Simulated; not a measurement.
# Cl6Ga2, a composed functional: a self-consistent calculation at fixed positions

Program: an electronic-structure code (development build), plane waves with its own PAW datasets. The cell is strained, with displaced atoms. It was generated, and needn't be a real material.

## Input

Lengths are in Å, energies in eV and positions fractional. Keys for the starting density, mixing and convergence are left out.

```yaml
crystal:
  lattice:
    - [-0.198185, 6.922239, 0.210244]
    - [6.141303, -3.633834, -0.110982]
    - [-1.975755, 3.339309, -5.515892]
  atoms:
    - { symbol: Cl, position: [0.711814, 0.988103, 0.021432] }
    - { symbol: Cl, position: [0.278924, 0.034427, 0.006049] }
    - { symbol: Cl, position: [0.300392, 0.164951, 0.514472] }
    - { symbol: Cl, position: [0.684881, 0.862101, 0.45387] }
    - { symbol: Cl, position: [0.12813, 0.538209, 0.235598] }
    - { symbol: Cl, position: [0.854891, 0.482543, 0.795905] }
    - { symbol: Ga, position: [0.375726, 0.90612, 0.231391] }
    - { symbol: Ga, position: [0.639429, 0.074797, 0.749547] }
kpoints:
  mp_grid: { grid: [3, 3, 3], shift: [0.0, 0.0, 0.0] }
magnetization:
  spin_polarized: false
scf:
  occupations: { method: cold, width: 0.0273 }
  lower_state_search: "off"
hamiltonian:
  pseudopotentials: { kind: paw }
  xc: { exchange: { pbe: 0.29, rpbe: 0.71 }, correlation: pbe }
basis:
  ecutwfc: 420
```

## Result

- Free energy: -14073.1367 eV per cell, -1759.1421 eV per atom (its zero depends on the PAW datasets)
- Energy extrapolated to zero smearing: -14073.1367 eV per cell
- Valence electrons: 68
- k-points at the start of the run: 14
- Spin: not polarised

Electrons near each atom are the smooth valence density's integral over a sphere (radii in Å: Cl 1.28, Ga 1.40). The spheres may overlap, only waves up to 11 Å⁻¹ are summed, and the values aren't ionic charges.

| Atom | Electrons |
|---|---|
| Cl 1 | 6.40 |
| Cl 2 | 6.26 |
| Cl 3 | 6.38 |
| Cl 4 | 6.56 |
| Cl 5 | 6.19 |
| Cl 6 | 6.15 |
| Ga 7 | 12.79 |
| Ga 8 | 12.77 |

Long-wave Fourier components of the smooth valence density, as its integral over the cell times exp(-iG·r), in electrons:

| h k l | d, Å | Re | Im |
|---|---|---|---|
| 0 1 0 | 5.721 | 25.9 | 0.47 |
| 1 -1 1 | 5.651 | -6.89 | -0.57 |
| 0 0 1 | 5.615 | 3.58 | -2.21 |
| 1 0 0 | 5.601 | -14.1 | 0.75 |
| 1 -1 0 | 5.127 | -24.2 | 1.76 |
| 0 1 -1 | 4.853 | -10.9 | 1.49 |
| 1 0 1 | 4.717 | -19.6 | 1.02 |
| 1 -2 1 | 3.563 | -6.21 | -3.07 |
| 0 1 1 | 3.491 | 15.0 | -0.06 |
| 1 0 -1 | 3.487 | 19.8 | -0.71 |
| 2 -1 1 | 3.452 | 25.7 | 0.80 |
| 1 1 0 | 3.394 | -19.0 | 0.44 |
| 1 -1 2 | 3.370 | 27.0 | 0.21 |
| 1 -2 0 | 3.081 | -3.45 | 5.80 |

This state isn't known to be the ground state.
